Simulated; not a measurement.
# RhAs, a composed functional: a self-consistent calculation at fixed positions

Program: an electronic-structure code (development build), plane waves with its own PAW datasets. The cell is a known structure type with other elements put in, at an estimated volume. It was generated, and needn't be a real material.

## Input

Lengths are in Å, energies in eV and positions fractional. Keys for the starting density, mixing and convergence are left out.

```yaml
crystal:
  lattice:
    - [0.0, 2.61999816, 2.61999816]
    - [2.61999816, 0.0, 2.61999816]
    - [2.61999816, 2.61999816, 0.0]
  atoms:
    - { symbol: Rh, position: [0.0, 0.0, 0.0] }
    - { symbol: As, position: [0.5, 0.5, 0.5] }
kpoints:
  mp_grid: { grid: [6, 6, 6], shift: [0.0, 0.0, 0.0] }
magnetization:
  spin_polarized: false
scf:
  occupations: { method: fermi_dirac }
  lower_state_search: "off"
hamiltonian:
  pseudopotentials: { kind: paw }
  xc: { exchange: r2scan, correlation: pbe }
basis:
  ecutwfc: 500
```

## Result

- Free energy: -11278.8143 eV per cell, -5639.4072 eV per atom (its zero depends on the PAW datasets)
- Energy extrapolated to zero smearing: -11278.7808 eV per cell
- Valence electrons: 32
- k-points at the start of the run: 16
- Spin: not polarised

Electrons near each atom are the smooth valence density's integral over a sphere (radii in Å: Rh 1.40, As 1.40). The spheres may overlap, only waves up to 11 Å⁻¹ are summed, and the values aren't ionic charges.

| Atom | Electrons |
|---|---|
| Rh 1 | 16.18 |
| As 2 | 14.13 |

Long-wave Fourier components of the smooth valence density, as the integral over the cell of the density times exp(-iG·r), in electrons:

| h k l | d, Å | Re | Im |
|---|---|---|---|
| 0 0 1 | 3.025 | 0.73 | 0.00 |
| 0 1 0 | 3.025 | 0.73 | 0.00 |
| 1 0 0 | 3.025 | 0.73 | 0.00 |
| 1 1 1 | 3.025 | 0.73 | 0.00 |
| 0 1 1 | 2.620 | 18.5 | 0.00 |
| 1 0 1 | 2.620 | 18.5 | 0.00 |
| 1 1 0 | 2.620 | 18.5 | 0.00 |
| 0 1 -1 | 1.853 | 12.5 | 0.00 |
| 1 0 -1 | 1.853 | 12.5 | 0.00 |
| 1 1 2 | 1.853 | 12.5 | 0.00 |
| 1 2 1 | 1.853 | 12.5 | 0.00 |
| 1 -1 0 | 1.853 | 12.5 | 0.00 |
| 2 1 1 | 1.853 | 12.5 | 0.00 |
| 1 1 -1 | 1.580 | -1.16 | 0.00 |

This state isn't known to be the ground state.
